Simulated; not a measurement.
# Cu2O4H3, r2SCAN: a self-consistent calculation at fixed positions

Program: an electronic-structure code (development build), plane waves with its own PAW datasets. The cell is a crystal's, with a point defect. It was generated, and needn't be a real material.

## Input

Lengths are in Å, energies in eV and positions fractional. Keys for the starting density, mixing and convergence are left out.

```yaml
crystal:
  lattice:
    - [2.851668, 0.037779, -0.030446]
    - [1.357938, -5.075233, 0.127541]
    - [0.054303, 0.141683, -5.016718]
  atoms:
    - { symbol: Cu, position: [0.199301, 0.612445, 0.747839] }
    - { symbol: Cu, position: [0.847806, 0.35529, 0.256961] }
    - { symbol: O, position: [0.587366, 0.878906, 0.721752] }
    - { symbol: O, position: [0.468573, 0.125949, 0.262258] }
    - { symbol: O, position: [0.793784, 0.409155, 0.807243] }
    - { symbol: O, position: [0.220692, 0.609704, 0.300255] }
    - { symbol: H, position: [0.501906, 0.996282, 0.592484] }
    - { symbol: H, position: [0.49392, 0.000741, 0.110616] }
    - { symbol: H, position: [0.10301, 0.79958, 0.331159] }
kpoints:
  mp_grid: { grid: [6, 4, 4], shift: [0.0, 0.0, 0.5] }
magnetization:
  spin_polarized: false
scf:
  occupations: { method: methfessel_paxton, width: 0.0227 }
  lower_state_search: "off"
hamiltonian:
  pseudopotentials: { kind: paw }
  xc: r2scan
basis:
  ecutwfc: 500
```

## Result

- Free energy: -15580.1193 eV per cell, -1731.1244 eV per atom (its zero depends on the PAW datasets)
- Energy extrapolated to zero smearing: -15580.1193 eV per cell
- Valence electrons: 65
- k-points at the start of the run: 48
- Spin: not polarised

Electrons near each atom are the smooth valence density's integral over a sphere (radii in Å: Cu 1.40, O 0.95, H 0.66). The spheres may overlap, only waves up to 11 Å⁻¹ are summed, and the values aren't ionic charges.

| Atom | Electrons |
|---|---|
| Cu 1 | 19.56 |
| Cu 2 | 19.46 |
| O 3 | 5.91 |
| O 4 | 5.94 |
| O 5 | 5.66 |
| O 6 | 5.90 |
| H 7 | 1.21 |
| H 8 | 1.04 |
| H 9 | 1.03 |

Long-wave Fourier components of the smooth valence density, as its integral over the cell times exp(-iG·r), in electrons:

| h k l | d, Å | Re | Im |
|---|---|---|---|
| 0 1 0 | 5.087 | -22.6 | -1.29 |
| 0 0 1 | 5.010 | -2.52 | -0.78 |
| 0 1 -1 | 3.673 | 22.5 | 0.43 |
| 0 1 1 | 3.474 | -23.5 | -4.66 |
| 1 0 0 | 2.763 | 5.95 | -0.81 |
| 1 1 0 | 2.727 | 4.35 | 0.91 |
| 0 2 0 | 2.543 | 1.89 | -0.35 |
| 0 0 2 | 2.505 | -39.8 | 4.44 |
| 1 0 1 | 2.456 | 13.6 | -0.89 |
| 1 1 1 | 2.400 | -14.3 | -2.33 |
| 1 1 -1 | 2.390 | 15.0 | -1.70 |
| 1 0 -1 | 2.385 | -12.5 | 4.71 |
| 0 2 -1 | 2.321 | -10.6 | -4.97 |
| 0 1 -2 | 2.299 | 14.8 | 6.48 |

This state isn't known to be the ground state.
